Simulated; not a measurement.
# AlY, ωPBEh: a self-consistent calculation at fixed positions

Program: an electronic-structure code (development build), plane waves with its own PAW datasets. The cell is a known structure type with other elements put in, then strained and with its atoms displaced. It was generated, and needn't be a real material.

## Input

Lengths are in Å, energies in eV and positions fractional. Keys for the starting density, mixing and convergence are left out.

```yaml
crystal:
  lattice:
    - [3.66941, 0.010706, 0.005373]
    - [0.010706, 3.676907, -0.002619]
    - [0.005373, -0.002619, 3.657004]
  atoms:
    - { symbol: Al, position: [0.024247, 0.964701, 0.986029] }
    - { symbol: "Y", position: [0.527023, 0.504591, 0.466411] }
kpoints:
  mp_grid: { grid: [3, 3, 3], shift: [0, 0, 0] }
magnetization:
  spin_polarized: false
scf:
  occupations: { method: fermi_dirac, width: 0.1324 }
hamiltonian:
  pseudopotentials: { kind: paw }
  xc: wpbeh
basis:
  ecutwfc: 420
```

## Result

The hybrid ran on the mesh above. Its free energy and density were then corrected to a 5×5×5 mesh, by adding the change that a PBE run showed between the two meshes.

- Free energy: -4389.3413 eV per cell, -2194.6706 eV per atom (its zero depends on the PAW datasets)
- Valence electrons: 14
- k-points at the start of the run: 14
- Spin: not polarised

Electrons near each atom are the smooth valence density's integral over a sphere (radii in Å: Al 1.40, Y 1.40). The spheres may overlap, only waves up to 11 Å⁻¹ are summed, and the values aren't ionic charges.

| Atom | Electrons |
|---|---|
| Al 1 | 1.93 |
| Y 2 | 8.84 |

Long-wave Fourier components of the smooth valence density, as its integral over the cell times exp(-iG·r), in electrons:

| h k l | d, Å | Re | Im |
|---|---|---|---|
| 0 1 0 | 3.677 | -5.43 | 0.44 |
| 1 0 0 | 3.669 | -5.31 | 0.93 |
| 0 0 1 | 3.657 | -5.24 | -1.26 |
| 1 1 0 | 2.605 | 4.40 | -0.82 |
| 0 1 -1 | 2.595 | 4.33 | -0.98 |
| 1 0 1 | 2.594 | 4.44 | 0.16 |
| 0 1 1 | 2.591 | 4.36 | 0.83 |
| 1 -1 0 | 2.590 | 4.38 | -0.67 |
| 1 0 -1 | 2.586 | 4.12 | -1.62 |
| 1 1 1 | 2.123 | -3.38 | -0.06 |
| 1 1 -1 | 2.121 | -3.12 | 1.30 |
| 1 -1 1 | 2.116 | -3.36 | -0.19 |
| 1 -1 -1 | 2.110 | -3.15 | 1.17 |
| 0 2 0 | 1.838 | 2.32 | -0.18 |

This state isn't known to be the ground state.
